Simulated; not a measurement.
# Rh4Ga12, r2SCAN +U: a self-consistent calculation at fixed positions

Program: an electronic-structure code (development build), plane waves with its own PAW datasets. The cell is a known structure type with other elements put in, then strained and with its atoms displaced. It was generated, and needn't be a real material.

## Input

Lengths are in Å, energies in eV and positions fractional. Keys for the starting density, mixing and convergence are left out.

```yaml
crystal:
  lattice:
    - [6.277764, -0.039695, -0.194603]
    - [-0.039695, 6.186067, -0.084284]
    - [-0.194603, -0.084284, 6.147301]
  atoms:
    - { symbol: Rh, position: [0.362785, 0.155926, 0.250991] }
    - { symbol: Rh, position: [0.14648, 0.639871, 0.7542] }
    - { symbol: Rh, position: [0.654664, 0.849993, 0.257432] }
    - { symbol: Rh, position: [0.857515, 0.354024, 0.744741] }
    - { symbol: Ga, position: [0.996654, 0.008424, 0.231558] }
    - { symbol: Ga, position: [0.990592, 0.98499, 0.764662] }
    - { symbol: Ga, position: [0.490849, 0.506806, 0.742982] }
    - { symbol: Ga, position: [0.498715, 0.508206, 0.23746] }
    - { symbol: Ga, position: [0.169958, 0.347444, 0.999451] }
    - { symbol: Ga, position: [0.342377, 0.848655, 0.99399] }
    - { symbol: Ga, position: [0.849285, 0.650497, 0.002922] }
    - { symbol: Ga, position: [0.6617, 0.137736, 0.983065] }
    - { symbol: Ga, position: [0.337759, 0.863493, 0.506415] }
    - { symbol: Ga, position: [0.154293, 0.360393, 0.521547] }
    - { symbol: Ga, position: [0.655596, 0.146532, 0.508476] }
    - { symbol: Ga, position: [0.844532, 0.660607, 0.500989] }
kpoints:
  mp_grid: { grid: [3, 3, 3], shift: [0.0, 0.5, 0.5] }
magnetization:
  spin_polarized: false
scf:
  occupations: { method: methfessel_paxton, width: 0.0107 }
  lower_state_search: "off"
hamiltonian:
  pseudopotentials: { kind: paw }
  xc: r2scan
  hubbard:
    projectors: all-electron-ortho-atomic
    sites: [{ species: Rh, l: d, u_eff: 2.89 }]
basis:
  ecutwfc: 500
```

## Result

- Free energy: -71139.7548 eV per cell, -4446.2347 eV per atom (its zero depends on the PAW datasets)
- Energy extrapolated to zero smearing: -71139.7548 eV per cell
- Valence electrons: 224
- k-points at the start of the run: 14
- Spin: not polarised

Electrons near each atom are the smooth valence density's integral over a sphere (radii in Å: Rh 1.40, Ga 1.40). The spheres may overlap, only waves up to 11 Å⁻¹ are summed, and the values aren't ionic charges.

| Atom | Electrons |
|---|---|
| Rh 1 | 17.06 |
| Rh 2 | 17.31 |
| Rh 3 | 17.16 |
| Rh 4 | 17.13 |
| Ga 5 | 12.27 |
| Ga 6 | 12.37 |
| Ga 7 | 12.29 |
| Ga 8 | 12.40 |
| Ga 9 | 12.50 |
| Ga 10 | 12.53 |
| Ga 11 | 12.37 |
| Ga 12 | 12.29 |
| Ga 13 | 12.22 |
| Ga 14 | 12.52 |
| Ga 15 | 12.59 |
| Ga 16 | 12.56 |

Eigenvalues of the Hubbard occupation matrices (for one spin):

- Rh 1 4d: 0.82 0.83 0.86 0.87 0.90
- Rh 2 4d: 0.83 0.84 0.85 0.87 0.90
- Rh 3 4d: 0.82 0.83 0.86 0.87 0.91
- Rh 4 4d: 0.82 0.83 0.86 0.87 0.90

Long-wave Fourier components of the smooth valence density, as the integral over the cell of the density times exp(-iG·r), in electrons:

| h k l | d, Å | Re | Im |
|---|---|---|---|
| 1 0 0 | 6.268 | 0.63 | 0.16 |
| 0 1 0 | 6.184 | 0.28 | 1.85 |
| 0 0 1 | 6.136 | 1.97 | 4.30 |
| 1 0 -1 | 4.530 | -0.09 | -34.7 |
| 1 -1 0 | 4.433 | -3.56 | 2.73 |
| 0 1 -1 | 4.418 | 0.73 | 32.2 |
| 1 1 0 | 4.372 | -7.07 | 5.65 |
| 0 1 1 | 4.296 | 1.64 | -31.3 |
| 1 0 1 | 4.253 | 3.50 | 30.8 |
| 1 1 -1 | 3.673 | 4.95 | -29.4 |
| 1 -1 -1 | 3.636 | 5.08 | 35.2 |
| 1 -1 1 | 3.553 | 1.16 | -33.1 |
| 1 1 1 | 3.458 | 1.81 | 29.8 |
| 2 0 0 | 3.134 | -4.61 | 4.31 |

This state isn't known to be the ground state.
